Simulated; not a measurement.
# Tb2In4P4, PBE: a self-consistent calculation at fixed positions

Program: an electronic-structure code (development build), plane waves with its own PAW datasets. The cell is a known structure type with other elements put in, then strained and with its atoms displaced. It was generated, and needn't be a real material.

## Input

Lengths are in Å, energies in eV and positions fractional. Keys for the starting density, mixing and convergence are left out.

```yaml
crystal:
  lattice:
    - [4.025213, 0.043935, 0.018962]
    - [-1.974558, 3.441069, -0.037944]
    - [0.081716, -0.141632, 17.550231]
  atoms:
    - { symbol: Tb, position: [0.961536, 0.990112, 0.99071], spin: 6.0 }
    - { symbol: Tb, position: [0.967105, 0.94961, 0.504626], spin: 6.0 }
    - { symbol: In, position: [0.672306, 0.316644, 0.16267] }
    - { symbol: In, position: [0.350994, 0.669849, 0.669425] }
    - { symbol: In, position: [0.661317, 0.342016, 0.332298] }
    - { symbol: In, position: [0.303154, 0.655178, 0.82999] }
    - { symbol: P, position: [0.314192, 0.611977, 0.108789] }
    - { symbol: P, position: [0.662838, 0.31316, 0.604583] }
    - { symbol: P, position: [0.37127, 0.728389, 0.395491] }
    - { symbol: P, position: [0.712882, 0.360791, 0.892724] }
kpoints:
  mp_grid: { grid: [5, 5, 1], shift: [0.0, 0.5, 0.0] }
magnetization:
  spin_polarized: true
scf:
  occupations: { method: fermi_dirac, width: 0.0182 }
hamiltonian:
  pseudopotentials: { kind: paw }
  xc: pbe
basis:
  ecutwfc: 420
```

## Result

- Free energy: -45306.2026 eV per cell, -4530.6203 eV per atom (its zero depends on the PAW datasets)
- Energy extrapolated to zero smearing: -45306.1951 eV per cell
- Valence electrons: 110
- k-points at the start of the run: 13
- Spin: collinear
- Total spin moment of the cell: about 11.3 μB

Electrons near each atom are the smooth valence density's integral over a sphere (radii in Å: Tb 1.40, In 1.40, P 1.39). The spheres may overlap, only waves up to 11 Å⁻¹ are summed, and the values aren't ionic charges. The spin moments are the program's own, from other spheres that don't overlap.

| Atom | Electrons | Spin moment, μB |
|---|---|---|
| Tb 1 | 16.79 | 5.60 |
| Tb 2 | 16.79 | 5.62 |
| In 3 | 11.60 | 0.00 |
| In 4 | 11.55 | 0.00 |
| In 5 | 11.55 | 0.00 |
| In 6 | 11.60 | 0.00 |
| P 7 | 4.66 | -0.01 |
| P 8 | 4.66 | -0.01 |
| P 9 | 4.65 | -0.01 |
| P 10 | 4.74 | -0.01 |

Long-wave Fourier components of the smooth valence density, as its integral over the cell times exp(-iG·r), in electrons:

| h k l | d, Å | Re | Im |
|---|---|---|---|
| 0 0 1 | 17.548 | 0.15 | 1.95 |
| 0 0 2 | 8.774 | 14.8 | 0.61 |
| 0 0 3 | 5.849 | -0.62 | 2.45 |
| 0 0 4 | 4.387 | -1.31 | 1.10 |
| 1 0 0 | 3.513 | 4.16 | 6.06 |
| 0 0 5 | 3.510 | -1.38 | 6.94 |
| 0 1 0 | 3.462 | 3.25 | 4.28 |
| 1 -1 0 | 3.447 | 2.75 | 1.35 |
| 1 0 1 | 3.445 | 22.4 | 2.17 |
| 1 0 -1 | 3.445 | -17.9 | -1.96 |
| 0 1 -1 | 3.407 | 19.6 | -4.43 |
| 1 -1 1 | 3.393 | -21.1 | 4.57 |
| 0 1 1 | 3.386 | -21.2 | -4.12 |
| 1 -1 -1 | 3.372 | 18.7 | 3.09 |

This state isn't known to be the ground state. An open f shell has many self-consistent states, and a run often ends in a higher one.
